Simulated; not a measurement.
# In8Ni2Mg2, r2SCAN +U: a self-consistent calculation at fixed positions

Program: an electronic-structure code (development build), plane waves with its own PAW datasets. The cell is a known structure type with other elements put in, at an estimated volume. It was generated, and needn't be a real material.

## Input

Lengths are in Å, energies in eV and positions fractional. Keys for the starting density, mixing and convergence are left out.

```yaml
crystal:
  lattice:
    - [4.366703, 0.0, 0.0]
    - [2.183351, -8.230193, 0.0]
    - [0.0, 0.0, -7.035244]
  atoms:
    - { symbol: In, position: [0.5, 0.0, 0.0] }
    - { symbol: In, position: [0.5, 0.0, 0.5] }
    - { symbol: Ni, position: [0.77329, 0.45342, 0.75] }
    - { symbol: Ni, position: [0.22671, 0.54658, 0.25] }
    - { symbol: In, position: [0.31135, 0.3773, 0.9506] }
    - { symbol: In, position: [0.68865, 0.6227, 0.4506] }
    - { symbol: In, position: [0.68865, 0.6227, 0.0494] }
    - { symbol: In, position: [0.31135, 0.3773, 0.5494] }
    - { symbol: Mg, position: [0.11786, 0.76428, 0.75] }
    - { symbol: Mg, position: [0.88214, 0.23572, 0.25] }
    - { symbol: In, position: [0.92409, 0.15182, 0.75] }
    - { symbol: In, position: [0.07591, 0.84818, 0.25] }
kpoints:
  mp_grid: { grid: [4, 3, 3], shift: [0.5, 0.0, 0.5] }
magnetization:
  spin_polarized: false
scf:
  occupations: { method: fermi_dirac }
  lower_state_search: "off"
hamiltonian:
  pseudopotentials: { kind: paw }
  xc: r2scan
  hubbard:
    projectors: all-electron-ortho-atomic
    sites: [{ species: Ni, l: d, u: 5.9, j: 0.48 }]
basis:
  ecutwfc: 500
```

## Result

- Free energy: -60434.0786 eV per cell, -5036.1732 eV per atom (its zero depends on the PAW datasets)
- Energy extrapolated to zero smearing: -60434.0099 eV per cell
- Valence electrons: 160
- k-points at the start of the run: 12
- Spin: not polarised

Electrons near each atom are the smooth valence density's integral over a sphere (radii in Å: In 1.40, Ni 1.38, Mg 1.40). The spheres may overlap, only waves up to 11 Å⁻¹ are summed, and the values aren't ionic charges.

| Atom | Electrons |
|---|---|
| In 1 | 11.46 |
| In 2 | 11.46 |
| Ni 3 | 17.94 |
| Ni 4 | 17.94 |
| In 5 | 11.61 |
| In 6 | 11.61 |
| In 7 | 11.61 |
| In 8 | 11.61 |
| Mg 9 | 8.66 |
| Mg 10 | 8.66 |
| In 11 | 11.53 |
| In 12 | 11.53 |

Eigenvalues of the Hubbard occupation matrices (for one spin):

- Ni 3 3d: 0.90 0.91 0.91 0.94 0.94
- Ni 4 3d: 0.90 0.91 0.91 0.94 0.94

Long-wave Fourier components of the smooth valence density, as its integral over the cell times exp(-iG·r), in electrons:

| h k l | d, Å | Re | Im |
|---|---|---|---|
| 0 1 0 | 8.230 | -28.1 | 0.00 |
| 0 1 1 | 5.348 | 18.9 | 0.00 |
| 0 1 -1 | 5.348 | -18.9 | 0.00 |
| 1 0 0 | 4.221 | -0.26 | 0.00 |
| 1 1 0 | 4.221 | -0.25 | 0.00 |
| 0 2 0 | 4.115 | 24.1 | 0.00 |
| 1 0 1 | 3.619 | -17.5 | 0.00 |
| 1 0 -1 | 3.619 | 17.5 | 0.00 |
| 1 1 1 | 3.619 | 17.5 | 0.00 |
| 1 1 -1 | 3.619 | -17.5 | 0.00 |
| 0 2 1 | 3.552 | -13.3 | 0.00 |
| 0 2 -1 | 3.552 | 13.3 | 0.00 |
| 0 0 2 | 3.518 | -16.6 | 0.00 |
| 1 2 0 | 3.417 | -4.94 | 0.00 |

This state isn't known to be the ground state.
